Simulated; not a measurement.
# Si2Ti6B, PBE: a self-consistent calculation at fixed positions

Program: an electronic-structure code (development build), plane waves with its own PAW datasets. The cell is strained, with displaced atoms. It was generated, and needn't be a real material.

## Input

Lengths are in Å, energies in eV and positions fractional. Keys for the starting density, mixing and convergence are left out.

```yaml
crystal:
  lattice:
    - [3.516583, 6.124139, -0.09027]
    - [-3.463363, 6.093413, -0.00324]
    - [-0.042708, -0.026494, 3.278268]
  atoms:
    - { symbol: Si, position: [0.360073, 0.328666, 0.506811] }
    - { symbol: Si, position: [0.689817, 0.654762, 0.540624] }
    - { symbol: Ti, position: [0.595143, 0.391992, 0.95989] }
    - { symbol: Ti, position: [0.421816, 0.972842, 0.974623] }
    - { symbol: Ti, position: [0.975901, 0.629492, 0.020688] }
    - { symbol: Ti, position: [0.267748, 0.76855, 0.477735] }
    - { symbol: Ti, position: [0.750262, 0.996711, 0.429351] }
    - { symbol: Ti, position: [0.983305, 0.272504, 0.532481] }
    - { symbol: B, position: [0.980039, 0.038501, 0.977976] }
kpoints:
  mp_grid: { grid: [3, 3, 6], shift: [0.0, 0.0, 0.5] }
magnetization:
  spin_polarized: false
scf:
  occupations: { method: fermi_dirac }
  lower_state_search: "off"
hamiltonian:
  pseudopotentials: { kind: paw }
  xc: pbe
basis:
  ecutwfc: 420
```

## Result

- Free energy: -16429.5234 eV per cell, -1825.5026 eV per atom (its zero depends on the PAW datasets)
- Energy extrapolated to zero smearing: -16429.3874 eV per cell
- Valence electrons: 83
- k-points at the start of the run: 27
- Spin: not polarised

Electrons near each atom are the smooth valence density's integral over a sphere (radii in Å: Si 1.40, Ti 1.40, B 1.15). The spheres may overlap, only waves up to 11 Å⁻¹ are summed, and the values aren't ionic charges.

| Atom | Electrons |
|---|---|
| Si 1 | 3.49 |
| Si 2 | 3.77 |
| Ti 3 | 11.02 |
| Ti 4 | 10.94 |
| Ti 5 | 10.94 |
| Ti 6 | 10.88 |
| Ti 7 | 11.06 |
| Ti 8 | 11.02 |
| B 9 | 2.72 |

Long-wave Fourier components of the smooth valence density, as its integral over the cell times exp(-iG·r), in electrons:

| h k l | d, Å | Re | Im |
|---|---|---|---|
| 1 1 0 | 6.108 | 3.26 | -1.52 |
| 1 0 0 | 6.081 | 1.22 | 4.53 |
| 0 1 0 | 6.037 | 4.54 | 2.30 |
| 2 1 0 | 3.530 | -16.5 | -1.36 |
| 1 2 0 | 3.504 | -11.4 | -3.38 |
| 1 -1 0 | 3.489 | -15.3 | -1.11 |
| 0 0 1 | 3.277 | -0.62 | 0.02 |
| 2 2 0 | 3.054 | 2.93 | -1.87 |
| 2 0 0 | 3.041 | 6.89 | 5.47 |
| 0 2 0 | 3.019 | 1.46 | 5.58 |
| 1 0 -1 | 2.922 | -10.1 | 3.31 |
| 1 1 -1 | 2.907 | -14.1 | 1.74 |
| 0 1 1 | 2.898 | -3.30 | -1.47 |
| 1 1 1 | 2.869 | -2.87 | 3.10 |

This state isn't known to be the ground state.
